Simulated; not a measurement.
# Y2Al2As6, HSE06: a self-consistent calculation at fixed positions

Program: an electronic-structure code (development build), plane waves with its own PAW datasets. The cell is a known structure type with other elements put in, at an estimated volume. It was generated, and needn't be a real material.

## Input

Lengths are in Å, energies in eV and positions fractional. Keys for the starting density, mixing and convergence are left out.

```yaml
crystal:
  lattice:
    - [2.182711, 3.780562, 0.0]
    - [-2.182711, 3.780562, 0.0]
    - [0.0, 0.0, 12.479413]
  atoms:
    - { symbol: "Y", position: [0.0, 0.0, 0.0] }
    - { symbol: "Y", position: [0.0, 0.0, 0.5] }
    - { symbol: Al, position: [0.3333, 0.3334, 0.25] }
    - { symbol: Al, position: [0.6666, 0.6667, 0.75] }
    - { symbol: As, position: [0.0, 0.0, 0.25] }
    - { symbol: As, position: [0.0, 0.0, 0.75] }
    - { symbol: As, position: [0.3333, 0.3334, 0.077] }
    - { symbol: As, position: [0.6666, 0.6667, 0.577] }
    - { symbol: As, position: [0.3333, 0.3334, 0.423] }
    - { symbol: As, position: [0.6667, 0.6667, 0.923] }
kpoints:
  mp_grid: { grid: [3, 3, 1], shift: [0, 0, 0] }
magnetization:
  spin_polarized: false
scf:
  occupations: { method: gaussian, width: 0.0983 }
hamiltonian:
  pseudopotentials: { kind: paw }
  xc: hse06
basis:
  ecutwfc: 420
```

## Result

The hybrid ran on the mesh above. Its free energy and density were then corrected to a 5×5×2 mesh, by adding the change that a PBE run showed between the two meshes.

- Free energy: -37921.0943 eV per cell, -3792.1094 eV per atom (its zero depends on the PAW datasets)
- Valence electrons: 118
- k-points at the start of the run: 5
- Spin: not polarised

Electrons near each atom are the smooth valence density's integral over a sphere (radii in Å: Y 1.40, Al 1.40, As 1.40). The spheres may overlap, only waves up to 11 Å⁻¹ are summed, and the values aren't ionic charges.

| Atom | Electrons |
|---|---|
| Y 1 | 9.16 |
| Y 2 | 9.16 |
| Al 3 | 2.80 |
| Al 4 | 2.80 |
| As 5 | 14.13 |
| As 6 | 14.13 |
| As 7 | 14.42 |
| As 8 | 14.42 |
| As 9 | 14.42 |
| As 10 | 14.42 |

Long-wave Fourier components of the smooth valence density, as its integral over the cell times exp(-iG·r), in electrons:

| h k l | d, Å | Re | Im |
|---|---|---|---|
| 0 0 2 | 6.240 | 17.5 | 0.00 |
| 1 0 0 | 3.781 | 12.0 | 0.00 |
| 0 1 0 | 3.781 | 12.0 | 0.01 |
| 1 1 0 | 3.781 | 12.0 | 0.00 |
| 0 1 1 | 3.618 | -19.8 | 0.01 |
| 0 1 -1 | 3.618 | 19.8 | -0.01 |
| 1 0 1 | 3.618 | -19.8 | 0.00 |
| 1 0 -1 | 3.618 | 19.8 | 0.01 |
| 1 1 1 | 3.618 | 19.8 | 0.00 |
| 1 1 -1 | 3.618 | -19.8 | 0.01 |
| 0 1 2 | 3.233 | -21.1 | 0.00 |
| 0 1 -2 | 3.233 | -21.1 | 0.00 |
| 1 0 2 | 3.233 | -21.1 | 0.00 |
| 1 0 -2 | 3.233 | -21.1 | -0.01 |

This state isn't known to be the ground state.
